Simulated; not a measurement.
# K4P4Zn2, a composed functional: a self-consistent calculation at fixed positions

Program: an electronic-structure code (development build), plane waves with its own PAW datasets. The cell is a known structure type with other elements put in, at an estimated volume. It was generated, and needn't be a real material.

## Input

Lengths are in Å, energies in eV and positions fractional. Keys for the starting density, mixing and convergence are left out.

```yaml
crystal:
  lattice:
    - [0.0, 0.0, 6.354353]
    - [6.508331, -3.340869, 3.177177]
    - [6.508331, 3.340869, -3.177177]
  atoms:
    - { symbol: K, position: [0.30525, 0.05533, 0.66583] }
    - { symbol: K, position: [0.69475, 0.94467, 0.33417] }
    - { symbol: K, position: [0.19475, 0.66583, 0.05533] }
    - { symbol: K, position: [0.80525, 0.33417, 0.94467] }
    - { symbol: P, position: [0.2974, 0.81087, 0.40567] }
    - { symbol: P, position: [0.7026, 0.18913, 0.59433] }
    - { symbol: P, position: [0.2026, 0.40567, 0.81087] }
    - { symbol: P, position: [0.7974, 0.59433, 0.18913] }
    - { symbol: Zn, position: [0.25, 0.5, 0.5] }
    - { symbol: Zn, position: [0.75, 0.5, 0.5] }
kpoints:
  mp_grid: { grid: [4, 3, 3], shift: [0.0, 0.5, 0.5] }
magnetization:
  spin_polarized: false
scf:
  occupations: { method: fermi_dirac }
  lower_state_search: "off"
hamiltonian:
  pseudopotentials: { kind: paw }
  xc: { exchange: r2scan, correlation: pbe }
basis:
  ecutwfc: 500
```

## Result

- Free energy: -15858.7838 eV per cell, -1585.8784 eV per atom (its zero depends on the PAW datasets)
- Energy extrapolated to zero smearing: -15858.6141 eV per cell
- Valence electrons: 80
- k-points at the start of the run: 14
- Spin: not polarised

Electrons near each atom are the smooth valence density's integral over a sphere (radii in Å: K 1.40, P 1.39, Zn 1.40). The spheres may overlap, only waves up to 11 Å⁻¹ are summed, and the values aren't ionic charges.

| Atom | Electrons |
|---|---|
| K 1 | 7.87 |
| K 2 | 7.87 |
| K 3 | 7.87 |
| K 4 | 7.87 |
| P 5 | 4.27 |
| P 6 | 4.27 |
| P 7 | 4.27 |
| P 8 | 4.27 |
| Zn 9 | 11.28 |
| Zn 10 | 11.28 |

Long-wave Fourier components of the smooth valence density, as its integral over the cell times exp(-iG·r), in electrons:

| h k l | d, Å | Re | Im |
|---|---|---|---|
| 0 1 1 | 6.508 | 19.9 | 0.00 |
| 0 0 1 | 5.944 | -18.7 | 0.00 |
| 0 1 0 | 5.944 | -18.7 | 0.00 |
| 1 2 0 | 3.759 | -12.2 | 0.00 |
| 1 -1 -1 | 3.759 | -12.2 | 0.00 |
| 1 0 -2 | 3.759 | 12.2 | 0.00 |
| 1 1 1 | 3.759 | 12.2 | 0.00 |
| 0 2 1 | 3.639 | -24.0 | 0.00 |
| 0 1 2 | 3.639 | -24.0 | 0.00 |
| 0 1 -1 | 3.341 | -6.56 | 0.00 |
| 0 2 2 | 3.254 | -10.3 | 0.00 |
| 2 1 -1 | 3.177 | 11.9 | 0.00 |
| 0 0 2 | 2.972 | 18.3 | 0.00 |
| 0 2 0 | 2.972 | 18.3 | 0.00 |

This state isn't known to be the ground state.
